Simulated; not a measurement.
# W2O4, PBEsol +U with spin-orbit coupling: a self-consistent calculation at fixed positions

Program: an electronic-structure code (development build), plane waves with its own PAW datasets. The cell is a known structure type with other elements put in, at an estimated volume. It was generated, and needn't be a real material.

## Input

Lengths are in Å, energies in eV and positions fractional. Keys for the starting density, mixing and convergence are left out.

```yaml
crystal:
  lattice:
    - [4.77918879, 0.0, 0.0]
    - [0.0, 4.77918879, 0.0]
    - [0.0, 0.0, 3.14160776]
  atoms:
    - { symbol: W, position: [0.0, 0.0, 0.0] }
    - { symbol: W, position: [0.5, 0.5, 0.5] }
    - { symbol: O, position: [0.304, 0.304, 0.0] }
    - { symbol: O, position: [0.696, 0.696, 0.0] }
    - { symbol: O, position: [0.804, 0.196, 0.5] }
    - { symbol: O, position: [0.196, 0.804, 0.5] }
kpoints:
  mp_grid: { grid: [4, 4, 6], shift: [0.0, 0.0, 0.5] }
magnetization:
  noncollinear: true
  spin_orbit: true
scf:
  occupations: { method: fermi_dirac, width: 0.0173 }
hamiltonian:
  pseudopotentials: { kind: paw_fr }
  xc: pbesol
  hubbard:
    projectors: all-electron-ortho-atomic
    sites: [{ species: W, l: d, u_eff: 2.23 }]
basis:
  ecutwfc: 420
```

## Result

- Free energy: -22799.6685 eV per cell, -3799.9448 eV per atom (its zero depends on the PAW datasets)
- Energy extrapolated to zero smearing: -22799.6672 eV per cell
- Valence electrons: 52
- k-points at the start of the run: 18
- Spin: spinor wavefunctions, with every site's spin moment under 0.01 μB

Electrons near each atom are the smooth valence density's integral over a sphere (radii in Å: W 1.40, O 0.95). The spheres may overlap, only waves up to 11 Å⁻¹ are summed, and the values aren't ionic charges.

| Atom | Electrons |
|---|---|
| W 1 | 12.69 |
| W 2 | 12.69 |
| O 3 | 5.75 |
| O 4 | 5.75 |
| O 5 | 5.75 |
| O 6 | 5.75 |

Eigenvalues of the Hubbard occupation matrices (spin and orbital together):

- W 1 5d: 0.21 0.21 0.32 0.32 0.33 0.33 0.47 0.47 0.72 0.72
- W 2 5d: 0.21 0.21 0.32 0.32 0.33 0.33 0.47 0.47 0.72 0.72

Long-wave Fourier components of the smooth valence density, as its integral over the cell times exp(-iG·r), in electrons:

| h k l | d, Å | Re | Im |
|---|---|---|---|
| 1 1 0 | 3.379 | 18.2 | 0.00 |
| 1 -1 0 | 3.379 | 18.2 | 0.00 |
| 0 1 1 | 2.625 | 6.98 | 0.00 |
| 0 1 -1 | 2.625 | 6.98 | 0.00 |
| 1 0 1 | 2.625 | 6.98 | 0.00 |
| 1 0 -1 | 2.625 | 6.98 | 0.00 |
| 0 2 0 | 2.390 | -0.70 | 0.00 |
| 2 0 0 | 2.390 | -0.70 | 0.00 |
| 1 1 1 | 2.301 | -12.6 | 0.00 |
| 1 1 -1 | 2.301 | -12.6 | 0.00 |
| 1 -1 1 | 2.301 | 12.6 | 0.00 |
| 1 -1 -1 | 2.301 | 12.6 | 0.00 |
| 1 2 0 | 2.137 | 7.84 | 0.00 |
| 1 -2 0 | 2.137 | -7.84 | 0.00 |

A later search on this cell and these settings reached a state 130 meV per atom lower, so the state above isn't the ground state.
